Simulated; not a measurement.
# La3Mn3SiGa2, PBE +U: a self-consistent calculation at fixed positions

Program: an electronic-structure code (development build), plane waves with its own PAW datasets. The cell is a slab in vacuum. It was generated, and needn't be a real material.

## Input

Lengths are in Å, energies in eV and positions fractional. Keys for the starting density, mixing and convergence are left out.

```yaml
crystal:
  lattice:
    - [7.303293, 0.0, 0.0]
    - [-3.596544, 6.342943, 0.0]
    - [0.0, 0.0, 19.43814481]
  atoms:
    - { symbol: La, position: [0.569496, 0.004487, 0.56271547] }
    - { symbol: La, position: [0.414389, 0.418193, 0.556206] }
    - { symbol: La, position: [0.981683, 0.549162, 0.55883197] }
    - { symbol: Mn, position: [0.255087, 0.009057, 0.44502845] }
    - { symbol: Mn, position: [0.745067, 0.756077, 0.44024863] }
    - { symbol: Mn, position: [0.006671, 0.249169, 0.44816826] }
    - { symbol: Si, position: [0.996976, 0.015385, 0.55637905] }
    - { symbol: Ga, position: [0.326616, 0.664671, 0.43728453] }
    - { symbol: Ga, position: [0.661174, 0.32999, 0.44200046] }
kpoints:
  mp_grid: { grid: [3, 3, 1], shift: [0.5, 0.0, 0.0] }
magnetization:
  spin_polarized: false
scf:
  occupations: { method: fermi_dirac }
  lower_state_search: "off"
hamiltonian:
  pseudopotentials: { kind: paw }
  xc: pbe
  hubbard: { projectors: atomic, sites: [{ species: Mn, l: d, u_eff: 2.02 }] }
efield:
  axis: 3
  dipole_correction: true
basis:
  ecutwfc: 420
```

## Result

- Free energy: -38632.6444 eV per cell, -4292.5160 eV per atom (its zero depends on the PAW datasets)
- Energy extrapolated to zero smearing: -38632.4465 eV per cell
- Valence electrons: 108
- k-points at the start of the run: 5
- Spin: not polarised

Electrons near each atom are the smooth valence density's integral over a sphere (radii in Å: La 1.40, Mn 1.40, Si 1.40, Ga 1.40). The spheres may overlap, only waves up to 11 Å⁻¹ are summed, and the values aren't ionic charges.

| Atom | Electrons |
|---|---|
| La 1 | 8.21 |
| La 2 | 8.22 |
| La 3 | 8.21 |
| Mn 4 | 13.97 |
| Mn 5 | 13.90 |
| Mn 6 | 14.02 |
| Si 7 | 3.04 |
| Ga 8 | 11.82 |
| Ga 9 | 11.87 |

Eigenvalues of the Hubbard occupation matrices (for one spin):

- Mn 4 3d: 0.17 0.34 0.79 0.90 0.90
- Mn 5 3d: 0.15 0.23 0.85 0.91 0.92
- Mn 6 3d: 0.22 0.34 0.78 0.89 0.90

Long-wave Fourier components of the smooth valence density, as its integral over the cell times exp(-iG·r), in electrons:

| h k l | d, Å | Re | Im |
|---|---|---|---|
| 0 0 1 | 19.438 | -99.3 | -11.8 |
| 0 0 2 | 9.719 | 75.7 | 22.7 |
| 0 0 3 | 6.479 | -43.8 | -31.3 |
| 1 0 0 | 6.353 | -2.30 | -0.75 |
| 0 1 0 | 6.343 | -1.33 | -3.20 |
| 1 -1 0 | 6.306 | -1.21 | 1.10 |
| 1 0 1 | 6.039 | 1.35 | -0.11 |
| 1 0 -1 | 6.039 | 2.35 | 1.70 |
| 0 1 1 | 6.030 | 2.43 | 1.82 |
| 0 1 -1 | 6.030 | -0.13 | 4.75 |
| 1 -1 1 | 5.998 | 1.01 | -3.39 |
| 1 -1 -1 | 5.998 | 0.91 | 1.48 |
| 1 0 2 | 5.318 | 0.21 | 0.86 |
| 1 0 -2 | 5.318 | -1.50 | -2.65 |

A later search on this cell and these settings reached a state 4.4 meV per atom lower, so the state above isn't the ground state.
